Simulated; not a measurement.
# Ni4S16Sn4Cu8Se, r2SCAN: a self-consistent calculation at fixed positions

Program: an electronic-structure code (development build), plane waves with its own PAW datasets. The cell is a crystal's, with a point defect. It was generated, and needn't be a real material.

## Input

Lengths are in Å, energies in eV and positions fractional. Keys for the starting density, mixing and convergence are left out.

```yaml
crystal:
  lattice:
    - [-2.813278, 8.33296, 5.474952]
    - [8.418358, -2.744184, 5.4139]
    - [2.761026, 2.691932, -5.37231]
  atoms:
    - { symbol: Ni, position: [0.996014, 0.984383, 0.999008] }
    - { symbol: Ni, position: [0.986593, 0.508651, 0.519245] }
    - { symbol: Ni, position: [0.504154, 0.9858, 0.506671] }
    - { symbol: Ni, position: [0.496626, 0.501913, 0.012808] }
    - { symbol: S, position: [0.192319, 0.197079, 0.110172] }
    - { symbol: S, position: [0.183193, 0.689094, 0.600207] }
    - { symbol: S, position: [0.669192, 0.202355, 0.586252] }
    - { symbol: S, position: [0.687248, 0.685146, 0.127302] }
    - { symbol: S, position: [0.338241, 0.059628, 0.656593] }
    - { symbol: S, position: [0.310781, 0.549936, 0.13593] }
    - { symbol: S, position: [0.819382, 0.067375, 0.173825] }
    - { symbol: S, position: [0.820149, 0.55848, 0.63341] }
    - { symbol: S, position: [0.436608, 0.447406, 0.616789] }
    - { symbol: S, position: [0.437512, 0.926912, 0.12186] }
    - { symbol: S, position: [0.950581, 0.446329, 0.155327] }
    - { symbol: S, position: [0.942169, 0.973316, 0.649399] }
    - { symbol: S, position: [0.042629, 0.325358, 0.640296] }
    - { symbol: S, position: [0.060492, 0.804378, 0.128345] }
    - { symbol: S, position: [0.553057, 0.326698, 0.118139] }
    - { symbol: S, position: [0.552238, 0.815158, 0.629578] }
    - { symbol: Sn, position: [0.25558, 0.258164, 0.499633] }
    - { symbol: Sn, position: [0.259383, 0.75647, 0.994648] }
    - { symbol: Sn, position: [0.745216, 0.251429, 0.999043] }
    - { symbol: Sn, position: [0.744725, 0.739484, 0.483731] }
    - { symbol: Cu, position: [0.388341, 0.122682, 0.987128] }
    - { symbol: Cu, position: [0.382894, 0.62787, 0.5104] }
    - { symbol: Cu, position: [0.885564, 0.122429, 0.510708] }
    - { symbol: Cu, position: [0.862375, 0.626513, 0.99175] }
    - { symbol: Cu, position: [0.136629, 0.375293, 0.009496] }
    - { symbol: Cu, position: [0.138258, 0.867128, 0.499172] }
    - { symbol: Cu, position: [0.636485, 0.387279, 0.492754] }
    - { symbol: Cu, position: [0.63417, 0.867949, 0.01144] }
    - { symbol: Se, position: [0.862309, 0.867431, 0.194104] }
kpoints:
  mp_grid: { grid: [2, 2, 3], shift: [0.0, 0.0, 0.5] }
magnetization:
  spin_polarized: false
scf:
  occupations: { method: methfessel_paxton, width: 0.0545 }
  lower_state_search: "off"
hamiltonian:
  pseudopotentials: { kind: paw }
  xc: r2scan
total_charge: 2
basis:
  ecutwfc: 500
```

## Result

- Free energy: -120576.5056 eV per cell, -3653.8335 eV per atom (its zero depends on the PAW datasets)
- Energy extrapolated to zero smearing: -120576.5053 eV per cell
- Valence electrons: 390
- k-points at the start of the run: 8
- Spin: not polarised

Electrons near each atom are the smooth valence density's integral over a sphere (radii in Å: Ni 1.38, S 1.32, Sn 1.40, Cu 1.40, Se 1.40). The spheres may overlap, only waves up to 11 Å⁻¹ are summed, and the values aren't ionic charges.

| Atom | Electrons |
|---|---|
| Ni 1 | 17.52 |
| Ni 2 | 17.68 |
| Ni 3 | 17.52 |
| Ni 4 | 17.52 |
| S 5 | 5.34 |
| S 6 | 5.39 |
| S 7 | 5.29 |
| S 8 | 5.66 |
| S 9 | 5.40 |
| S 10 | 5.35 |
| S 11 | 5.59 |
| S 12 | 5.53 |
| S 13 | 5.39 |
| S 14 | 5.47 |
| S 15 | 5.27 |
| S 16 | 5.45 |
| S 17 | 5.28 |
| S 18 | 5.48 |
| S 19 | 5.41 |
| S 20 | 5.41 |
| Sn 21 | 12.13 |
| Sn 22 | 12.32 |
| Sn 23 | 12.10 |
| Sn 24 | 12.33 |
| Cu 25 | 18.65 |
| Cu 26 | 18.66 |
| Cu 27 | 19.00 |
| Cu 28 | 18.63 |
| Cu 29 | 18.68 |
| Cu 30 | 18.51 |
| Cu 31 | 18.67 |
| Cu 32 | 18.61 |
| Se 33 | 15.44 |

Long-wave Fourier components of the smooth valence density, as its integral over the cell times exp(-iG·r), in electrons:

| h k l | d, Å | Re | Im |
|---|---|---|---|
| 0 1 0 | 9.962 | 5.39 | 17.9 |
| 1 0 0 | 9.897 | 4.86 | 14.5 |
| 1 -1 0 | 7.887 | 15.9 | -0.25 |
| 1 1 0 | 6.390 | -1.99 | 10.0 |
| 0 0 1 | 6.277 | 3.66 | -12.4 |
| 1 0 -1 | 6.038 | -12.0 | 8.23 |
| 0 1 -1 | 5.982 | -5.13 | 8.89 |
| 1 1 -1 | 5.407 | -47.3 | 13.5 |
| 0 2 0 | 4.981 | 20.0 | 18.2 |
| 1 -1 -1 | 4.950 | 28.4 | 16.7 |
| 2 0 0 | 4.949 | 17.0 | 19.2 |
| 1 -2 0 | 4.874 | 3.86 | -3.90 |
| 1 -1 1 | 4.874 | 35.3 | -19.5 |
| 2 -1 0 | 4.851 | 13.0 | 12.5 |

This state isn't known to be the ground state.
